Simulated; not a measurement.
# Li4Fe2Si2C8, PBE: a self-consistent calculation at fixed positions

Program: an electronic-structure code (development build), plane waves with its own PAW datasets. The cell is a known structure type with other elements put in, then strained and with its atoms displaced. It was generated, and needn't be a real material.

## Input

Lengths are in Å, energies in eV and positions fractional. Keys for the starting density, mixing and convergence are left out.

```yaml
crystal:
  lattice:
    - [6.110584, -0.057592, 0.197594]
    - [-0.049094, 5.358067, -0.0311]
    - [0.156502, -0.028896, 4.98394]
  atoms:
    - { symbol: Li, position: [0.252088, 0.324236, 0.006325] }
    - { symbol: Li, position: [0.253727, 0.667133, 0.503833] }
    - { symbol: Li, position: [0.751605, 0.331405, 0.007126] }
    - { symbol: Li, position: [0.745495, 0.669623, 0.506606] }
    - { symbol: Fe, position: [0.50237, 0.824204, 0.001395] }
    - { symbol: Fe, position: [0.996984, 0.17008, 0.498218] }
    - { symbol: Si, position: [0.99656, 0.830377, 0.010188] }
    - { symbol: Si, position: [0.495931, 0.165439, 0.509988] }
    - { symbol: C, position: [0.222335, 0.687426, 0.897458] }
    - { symbol: C, position: [0.289479, 0.322136, 0.392191] }
    - { symbol: C, position: [0.782508, 0.686335, 0.895839] }
    - { symbol: C, position: [0.717947, 0.314364, 0.396796] }
    - { symbol: C, position: [0.994291, 0.12845, 0.929864] }
    - { symbol: C, position: [0.494654, 0.873687, 0.424072] }
    - { symbol: C, position: [0.501083, 0.171626, 0.847211] }
    - { symbol: C, position: [0.002306, 0.82408, 0.351062] }
kpoints:
  mp_grid: { grid: [3, 4, 4], shift: [0.0, 0.5, 0.5] }
magnetization:
  spin_polarized: false
scf:
  occupations: { method: fermi_dirac }
  lower_state_search: "off"
hamiltonian:
  pseudopotentials: { kind: paw }
  xc: pbe
basis:
  ecutwfc: 420
```

## Result

- Free energy: -13032.9193 eV per cell, -814.5575 eV per atom (its zero depends on the PAW datasets)
- Energy extrapolated to zero smearing: -13032.7454 eV per cell
- Valence electrons: 84
- k-points at the start of the run: 24
- Spin: not polarised

Electrons near each atom are the smooth valence density's integral over a sphere (radii in Å: Li 1.40, Fe 1.40, Si 1.40, C 1.06). The spheres may overlap, only waves up to 11 Å⁻¹ are summed, and the values aren't ionic charges.

| Atom | Electrons |
|---|---|
| Li 1 | 3.90 |
| Li 2 | 3.99 |
| Li 3 | 3.94 |
| Li 4 | 3.88 |
| Fe 5 | 16.06 |
| Fe 6 | 15.93 |
| Si 7 | 6.22 |
| Si 8 | 6.33 |
| C 9 | 3.83 |
| C 10 | 3.81 |
| C 11 | 3.88 |
| C 12 | 3.84 |
| C 13 | 3.78 |
| C 14 | 3.84 |
| C 15 | 3.79 |
| C 16 | 3.78 |

Long-wave Fourier components of the smooth valence density, as its integral over the cell times exp(-iG·r), in electrons:

| h k l | d, Å | Re | Im |
|---|---|---|---|
| 1 0 0 | 6.101 | -0.40 | 0.48 |
| 0 1 0 | 5.357 | 13.4 | 0.31 |
| 0 0 1 | 4.976 | 0.03 | -0.47 |
| 1 -1 0 | 4.062 | 0.23 | 16.7 |
| 1 1 0 | 3.990 | 0.65 | -16.1 |
| 1 0 1 | 3.982 | -18.3 | -0.81 |
| 1 0 -1 | 3.741 | -17.7 | 1.09 |
| 0 1 -1 | 3.666 | 0.37 | 19.2 |
| 0 1 1 | 3.627 | -0.81 | 19.2 |
| 1 -1 1 | 3.227 | -7.88 | -0.62 |
| 1 1 1 | 3.165 | -9.09 | -1.35 |
| 1 -1 -1 | 3.072 | -8.20 | 1.10 |
| 1 1 -1 | 3.063 | -8.77 | 0.63 |
| 2 0 0 | 3.050 | 18.4 | 0.86 |

This state isn't known to be the ground state.
